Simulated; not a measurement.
# TbLi2Os2, a composed functional: a self-consistent calculation at fixed positions

Program: an electronic-structure code (development build), plane waves with its own PAW datasets. The cell is a known structure type with other elements put in, at an estimated volume. It was generated, and needn't be a real material.

## Input

Lengths are in Å, energies in eV and positions fractional. Keys for the starting density, mixing and convergence are left out.

```yaml
crystal:
  lattice:
    - [0.0, 4.0465967, 0.0]
    - [4.0465967, 0.0, 0.0]
    - [2.02329785, 2.02329785, -4.74915564]
  atoms:
    - { symbol: Tb, position: [0.0, 0.0, 0.0] }
    - { symbol: Li, position: [0.3783, 0.3783, 0.2434] }
    - { symbol: Li, position: [0.6217, 0.6217, 0.7566] }
    - { symbol: Os, position: [0.75, 0.25, 0.5] }
    - { symbol: Os, position: [0.25, 0.75, 0.5] }
kpoints:
  mp_grid: { grid: [5, 5, 4], shift: [0.0, 0.0, 0.5] }
magnetization:
  spin_polarized: false
scf:
  occupations: { method: fermi_dirac }
  lower_state_search: standard
hamiltonian:
  pseudopotentials: { kind: paw }
  xc: { exchange: r2scan, correlation: pbe }
basis:
  ecutwfc: 500
```

## Result

- Free energy: -33148.5758 eV per cell, -6629.7152 eV per atom (its zero depends on the PAW datasets)
- Energy extrapolated to zero smearing: -33148.5079 eV per cell
- Valence electrons: 57
- k-points at the start of the run: 30
- Spin: not polarised

Electrons near each atom are the smooth valence density's integral over a sphere (radii in Å: Tb 1.40, Li 1.40, Os 1.40). The spheres may overlap, only waves up to 11 Å⁻¹ are summed, and the values aren't ionic charges.

| Atom | Electrons |
|---|---|
| Tb 1 | 16.81 |
| Li 2 | 3.86 |
| Li 3 | 3.86 |
| Os 4 | 14.84 |
| Os 5 | 14.84 |

Long-wave Fourier components of the smooth valence density, as its integral over the cell times exp(-iG·r), in electrons:

| h k l | d, Å | Re | Im |
|---|---|---|---|
| 0 0 1 | 4.749 | -10.2 | 0.00 |
| 0 1 0 | 3.723 | 10.3 | 0.00 |
| 0 1 1 | 3.723 | 10.3 | 0.00 |
| 1 0 0 | 3.723 | 10.3 | 0.00 |
| 1 0 1 | 3.723 | 10.3 | 0.00 |
| 1 1 1 | 2.861 | -2.52 | 0.00 |
| 1 -1 0 | 2.861 | -2.53 | 0.00 |
| 0 1 2 | 2.494 | 12.2 | 0.00 |
| 0 1 -1 | 2.494 | 12.2 | 0.00 |
| 1 0 2 | 2.494 | 12.2 | 0.00 |
| 1 0 -1 | 2.494 | 12.2 | 0.00 |
| 1 1 0 | 2.451 | 23.9 | 0.00 |
| 1 -1 1 | 2.451 | 23.9 | 0.00 |
| 1 -1 -1 | 2.451 | 23.9 | 0.00 |

This state isn't known to be the ground state.
